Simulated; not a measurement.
# Tl3, a composed functional: a self-consistent calculation at fixed positions

Program: an electronic-structure code (development build), plane waves with its own PAW datasets. The cell is a crystal's, with a point defect. It was generated, and needn't be a real material.

## Input

Lengths are in Å, energies in eV and positions fractional. Keys for the starting density, mixing and convergence are left out.

```yaml
crystal:
  lattice:
    - [4.87547, -0.149307, 0.009371]
    - [-0.149307, 4.66332, -0.073382]
    - [0.009371, -0.073382, 4.779018]
  atoms:
    - { symbol: Tl, position: [0.033678, 0.527245, 0.514639] }
    - { symbol: Tl, position: [0.519471, 0.005366, 0.49404] }
    - { symbol: Tl, position: [0.482419, 0.505106, 0.983101] }
kpoints:
  mp_grid: { grid: [4, 4, 4], shift: [0.0, 0.5, 0.5] }
magnetization:
  spin_polarized: false
scf:
  occupations: { method: fermi_dirac }
  lower_state_search: "off"
hamiltonian:
  pseudopotentials: { kind: paw }
  xc: { exchange: r2scan, correlation: pbe }
basis:
  ecutwfc: 500
```

## Result

- Free energy: -34369.5947 eV per cell, -11456.5316 eV per atom (its zero depends on the PAW datasets)
- Energy extrapolated to zero smearing: -34369.5577 eV per cell
- Valence electrons: 39
- k-points at the start of the run: 32
- Spin: not polarised

Electrons near each atom are the smooth valence density's integral over a sphere (radii in Å: Tl 1.40). The spheres may overlap, only waves up to 11 Å⁻¹ are summed, and the values aren't ionic charges.

| Atom | Electrons |
|---|---|
| Tl 1 | 11.21 |
| Tl 2 | 11.22 |
| Tl 3 | 11.22 |

Long-wave Fourier components of the smooth valence density, as its integral over the cell times exp(-iG·r), in electrons:

| h k l | d, Å | Re | Im |
|---|---|---|---|
| 1 0 0 | 4.868 | -10.1 | -1.96 |
| 0 0 1 | 4.777 | -9.83 | 1.57 |
| 0 1 0 | 4.655 | -9.54 | 1.63 |
| 1 -1 0 | 3.475 | -7.98 | 2.16 |
| 1 0 1 | 3.414 | -7.29 | -0.01 |
| 1 0 -1 | 3.406 | -7.83 | -0.35 |
| 0 1 -1 | 3.387 | -7.65 | 1.01 |
| 0 1 1 | 3.284 | -7.72 | -2.56 |
| 1 1 0 | 3.264 | -6.85 | 4.56 |
| 1 -1 1 | 2.844 | 19.3 | 0.41 |
| 1 -1 -1 | 2.777 | 18.9 | -0.23 |
| 1 1 -1 | 2.721 | 18.1 | -3.12 |
| 1 1 1 | 2.670 | 17.3 | -2.36 |
| 2 0 0 | 2.434 | 15.2 | -2.28 |

This state isn't known to be the ground state.
